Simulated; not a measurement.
# MoF3, PBE +U with spin-orbit coupling: a self-consistent calculation at fixed positions

Program: an electronic-structure code (development build), plane waves with its own PAW datasets. The cell is a known structure type with other elements put in, at an estimated volume. It was generated, and needn't be a real material.

## Input

Lengths are in Å, energies in eV and positions fractional. Keys for the starting density, mixing and convergence are left out.

```yaml
crystal:
  lattice:
    - [4.08399544, 0.0, 0.0]
    - [0.0, 4.08399544, 0.0]
    - [0.0, 0.0, 4.08399544]
  atoms:
    - { symbol: Mo, position: [0.0, 0.0, 0.0] }
    - { symbol: F, position: [0.5, 0.0, 0.0] }
    - { symbol: F, position: [0.0, 0.5, 0.0] }
    - { symbol: F, position: [0.0, 0.0, 0.5] }
kpoints:
  mp_grid: { grid: [5, 5, 5], shift: [0.0, 0.0, 0.0] }
magnetization:
  noncollinear: true
  spin_orbit: true
scf:
  occupations: { method: gaussian, width: 0.0124 }
hamiltonian:
  pseudopotentials: { kind: paw_fr }
  xc: pbe
  hubbard:
    projectors: all-electron-ortho-atomic
    sites: [{ species: Mo, l: d, u_eff: 3.55 }]
basis:
  ecutwfc: 420
```

## Result

- Free energy: -7378.9350 eV per cell, -1844.7337 eV per atom (its zero depends on the PAW datasets)
- Energy extrapolated to zero smearing: -7378.9348 eV per cell
- Valence electrons: 35
- k-points at the start of the run: 63 (the crystal's symmetry wasn't imposed)
- Spin: spinor wavefunctions, with every site's spin moment under 0.01 μB

Electrons near each atom are the smooth valence density's integral over a sphere (radii in Å: Mo 1.40, F 0.96). The spheres may overlap, only waves up to 11 Å⁻¹ are summed, and the values aren't ionic charges.

| Atom | Electrons |
|---|---|
| Mo 1 | 12.69 |
| F 2 | 6.75 |
| F 3 | 6.75 |
| F 4 | 6.77 |

Eigenvalues of the Hubbard occupation matrices (spin and orbital together):

- Mo 1 4d: 0.12 0.12 0.20 0.20 0.20 0.20 0.60 0.60 0.98 0.98

Long-wave Fourier components of the smooth valence density, as the integral over the cell of the density times exp(-iG·r), in electrons:

| h k l | d, Å | Re | Im |
|---|---|---|---|
| 0 0 1 | 4.084 | 15.8 | 0.00 |
| 0 1 0 | 4.084 | 15.8 | 0.00 |
| 1 0 0 | 4.084 | 15.8 | 0.00 |
| 0 1 1 | 2.888 | 1.94 | 0.00 |
| 0 1 -1 | 2.888 | 1.94 | 0.00 |
| 1 0 1 | 2.888 | 1.95 | 0.00 |
| 1 0 -1 | 2.888 | 1.95 | 0.00 |
| 1 1 0 | 2.888 | 1.97 | 0.00 |
| 1 -1 0 | 2.888 | 1.97 | 0.00 |
| 1 1 1 | 2.358 | -8.17 | 0.00 |
| 1 1 -1 | 2.358 | -8.17 | 0.00 |
| 1 -1 1 | 2.358 | -8.17 | 0.00 |
| 1 -1 -1 | 2.358 | -8.17 | 0.00 |
| 0 0 2 | 2.042 | 16.8 | 0.00 |

A later search on this cell and these settings reached a state 471 meV per atom lower, so the state above isn't the ground state.
